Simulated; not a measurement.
# Au2SrB2, a composed functional: a self-consistent calculation at fixed positions

Program: an electronic-structure code (development build), plane waves with its own PAW datasets. The cell is a known structure type with other elements put in, at an estimated volume. It was generated, and needn't be a real material.

## Input

Lengths are in Å, energies in eV and positions fractional. Keys for the starting density, mixing and convergence are left out.

```yaml
crystal:
  lattice:
    - [0.0, 4.120013, 0.0]
    - [4.120013, 0.0, 0.0]
    - [2.060006, 2.060006, -4.779969]
  atoms:
    - { symbol: Au, position: [0.75, 0.25, 0.5] }
    - { symbol: Au, position: [0.25, 0.75, 0.5] }
    - { symbol: Sr, position: [0.0, 0.0, 0.0] }
    - { symbol: B, position: [0.363, 0.363, 0.274] }
    - { symbol: B, position: [0.637, 0.637, 0.726] }
kpoints:
  mp_grid: { grid: [5, 5, 4], shift: [0.5, 0.5, 0.5] }
magnetization:
  spin_polarized: false
scf:
  occupations: { method: fermi_dirac }
  lower_state_search: "off"
hamiltonian:
  pseudopotentials: { kind: paw }
  xc: { exchange: { rpbe: 0.62, rpw86: 0.38 }, correlation: pbesol }
basis:
  ecutwfc: 420
```

## Result

- Free energy: -30292.6987 eV per cell, -6058.5397 eV per atom (its zero depends on the PAW datasets)
- Energy extrapolated to zero smearing: -30292.6607 eV per cell
- Valence electrons: 54
- k-points at the start of the run: 30
- Spin: not polarised

Electrons near each atom are the smooth valence density's integral over a sphere (radii in Å: Au 1.40, Sr 1.40, B 1.15). The spheres may overlap, only waves up to 11 Å⁻¹ are summed, and the values aren't ionic charges.

| Atom | Electrons |
|---|---|
| Au 1 | 18.11 |
| Au 2 | 18.11 |
| Sr 3 | 8.15 |
| B 4 | 2.57 |
| B 5 | 2.57 |

Long-wave Fourier components of the smooth valence density, as its integral over the cell times exp(-iG·r), in electrons:

| h k l | d, Å | Re | Im |
|---|---|---|---|
| 0 0 1 | 4.780 | -24.6 | 0.00 |
| 0 1 0 | 3.784 | 3.50 | 0.00 |
| 0 1 1 | 3.784 | 3.50 | 0.00 |
| 1 0 0 | 3.784 | 3.50 | 0.00 |
| 1 0 1 | 3.784 | 3.50 | 0.00 |
| 1 1 1 | 2.913 | -15.8 | 0.00 |
| 1 -1 0 | 2.913 | -15.8 | 0.00 |
| 0 1 2 | 2.521 | 5.17 | 0.00 |
| 0 1 -1 | 2.521 | 5.17 | 0.00 |
| 1 0 2 | 2.521 | 5.17 | 0.00 |
| 1 0 -1 | 2.521 | 5.17 | 0.00 |
| 1 -1 1 | 2.488 | 22.6 | 0.00 |
| 1 -1 -1 | 2.488 | 22.6 | 0.00 |
| 1 1 0 | 2.488 | 22.6 | 0.00 |

This state isn't known to be the ground state.
